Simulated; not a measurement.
# F4Cs2Ag, HSE06: a self-consistent calculation at fixed positions

Program: an electronic-structure code (development build), plane waves with its own PAW datasets. The cell matches entry 1509284 of the Crystallography Open Database, at 0.976 times its volume per atom.

## Input

Lengths are in Å, energies in eV and positions fractional. Keys for the starting density, mixing and convergence are left out.

```yaml
crystal:
  lattice:
    - [0.0, 4.544494, 0.0]
    - [4.544494, 0.0, 0.0]
    - [2.272247, 2.272247, -7.039451]
  atoms:
    - { symbol: F, position: [0.15, 0.15, 0.7] }
    - { symbol: F, position: [0.85, 0.85, 0.3] }
    - { symbol: Cs, position: [0.36, 0.36, 0.28] }
    - { symbol: Cs, position: [0.64, 0.64, 0.72] }
    - { symbol: F, position: [0.5, 0.0, 0.0] }
    - { symbol: F, position: [0.0, 0.5, 0.0] }
    - { symbol: Ag, position: [0.0, 0.0, 0.0] }
kpoints:
  mp_grid: { grid: [3, 3, 2], shift: [0, 0, 0] }
magnetization:
  spin_polarized: false
scf:
  occupations: { method: fermi_dirac }
hamiltonian:
  pseudopotentials: { kind: paw }
  xc: hse06
basis:
  ecutwfc: 420
```

## Result

The hybrid ran on the mesh above. Its free energy and density were then corrected to a 4×4×3 mesh, by adding the change that a PBE run showed between the two meshes.

- Free energy: -22180.6766 eV per cell, -3168.6681 eV per atom (its zero depends on the PAW datasets)
- Valence electrons: 65
- k-points at the start of the run: 8
- Spin: not polarised

Electrons near each atom are the smooth valence density's integral over a sphere (radii in Å: F 0.96, Cs 1.40, Ag 1.40). The spheres may overlap, only waves up to 11 Å⁻¹ are summed, and the values aren't ionic charges.

| Atom | Electrons |
|---|---|
| F 1 | 6.69 |
| F 2 | 6.69 |
| Cs 3 | 6.71 |
| Cs 4 | 6.71 |
| F 5 | 6.71 |
| F 6 | 6.71 |
| Ag 7 | 17.93 |

Long-wave Fourier components of the smooth valence density, as its integral over the cell times exp(-iG·r), in electrons:

| h k l | d, Å | Re | Im |
|---|---|---|---|
| 0 0 1 | 7.040 | 24.1 | 0.00 |
| 0 1 0 | 4.325 | 16.2 | 0.00 |
| 0 1 1 | 4.325 | 16.2 | 0.00 |
| 1 0 0 | 4.325 | 16.2 | 0.00 |
| 1 0 1 | 4.325 | 16.2 | 0.00 |
| 0 0 2 | 3.520 | 8.69 | 0.00 |
| 0 1 2 | 3.265 | 8.43 | 0.00 |
| 0 1 -1 | 3.265 | 8.43 | 0.00 |
| 1 0 2 | 3.265 | 8.43 | 0.00 |
| 1 0 -1 | 3.265 | 8.43 | 0.00 |
| 1 1 1 | 3.213 | 20.0 | 0.00 |
| 1 -1 0 | 3.213 | 20.0 | 0.00 |
| 1 1 0 | 2.923 | -3.13 | 0.00 |
| 1 1 2 | 2.923 | -3.13 | 0.00 |

This state isn't known to be the ground state.
